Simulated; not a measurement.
# Ir4Se8, r2SCAN: a self-consistent calculation at fixed positions

Program: an electronic-structure code (development build), plane waves with its own PAW datasets. The cell is a slab in vacuum. It was generated, and needn't be a real material.

## Input

Lengths are in Å, energies in eV and positions fractional. Keys for the starting density, mixing and convergence are left out.

```yaml
crystal:
  lattice:
    - [6.053849, 0.0, 0.0]
    - [-0.030686, -6.017607, 0.0]
    - [0.0, 0.0, 22.20400977]
  atoms:
    - { symbol: Ir, position: [0.985462, 0.996676, 0.44263858] }
    - { symbol: Ir, position: [0.50516, 0.550366, 0.43885719] }
    - { symbol: Ir, position: [0.495731, 0.987688, 0.57246295] }
    - { symbol: Ir, position: [0.01409, 0.500583, 0.57205767] }
    - { symbol: Se, position: [0.379894, 0.394444, 0.53358025] }
    - { symbol: Se, position: [0.115419, 0.90051, 0.61192192] }
    - { symbol: Se, position: [0.895908, 0.618328, 0.4692989] }
    - { symbol: Se, position: [0.596141, 0.101051, 0.4133203] }
    - { symbol: Se, position: [0.610223, 0.606994, 0.60597226] }
    - { symbol: Se, position: [0.881992, 0.162654, 0.54110155] }
    - { symbol: Se, position: [0.142746, 0.384578, 0.38807808] }
    - { symbol: Se, position: [0.355725, 0.87133, 0.47303444] }
kpoints:
  mp_grid: { grid: [3, 3, 1], shift: [0.5, 0.0, 0.0] }
magnetization:
  spin_polarized: false
scf:
  occupations: { method: fermi_dirac }
hamiltonian:
  pseudopotentials: { kind: paw }
  xc: r2scan
basis:
  ecutwfc: 500
```

## Result

- Free energy: -91617.5070 eV per cell, -7634.7922 eV per atom (its zero depends on the PAW datasets)
- Energy extrapolated to zero smearing: -91617.3444 eV per cell
- Valence electrons: 196
- k-points at the start of the run: 5
- Spin: not polarised

Electrons near each atom are the smooth valence density's integral over a sphere (radii in Å: Ir 1.40, Se 1.40). The spheres may overlap, only waves up to 11 Å⁻¹ are summed, and the values aren't ionic charges.

| Atom | Electrons |
|---|---|
| Ir 1 | 15.99 |
| Ir 2 | 16.07 |
| Ir 3 | 15.91 |
| Ir 4 | 16.09 |
| Se 5 | 15.18 |
| Se 6 | 14.94 |
| Se 7 | 15.19 |
| Se 8 | 15.01 |
| Se 9 | 14.98 |
| Se 10 | 15.26 |
| Se 11 | 14.84 |
| Se 12 | 15.46 |

Long-wave Fourier components of the smooth valence density, as its integral over the cell times exp(-iG·r), in electrons:

| h k l | d, Å | Re | Im |
|---|---|---|---|
| 0 0 1 | 22.204 | -174 | 5.74 |
| 0 0 2 | 11.102 | 116 | -7.92 |
| 0 0 3 | 7.401 | -45.4 | 4.98 |
| 1 0 0 | 6.054 | -0.54 | -6.02 |
| 0 1 0 | 6.018 | -2.56 | 4.39 |
| 1 0 1 | 5.841 | -0.56 | 4.78 |
| 1 0 -1 | 5.841 | 2.94 | 3.68 |
| 0 1 1 | 5.808 | -9.61 | -2.24 |
| 0 1 -1 | 5.808 | 13.4 | -5.26 |
| 0 0 4 | 5.551 | -14.2 | 1.83 |
| 1 0 2 | 5.315 | -0.47 | -1.67 |
| 1 0 -2 | 5.315 | -4.38 | 1.32 |
| 0 1 2 | 5.290 | 13.8 | 1.56 |
| 0 1 -2 | 5.290 | -14.7 | 2.96 |

This state isn't known to be the ground state.
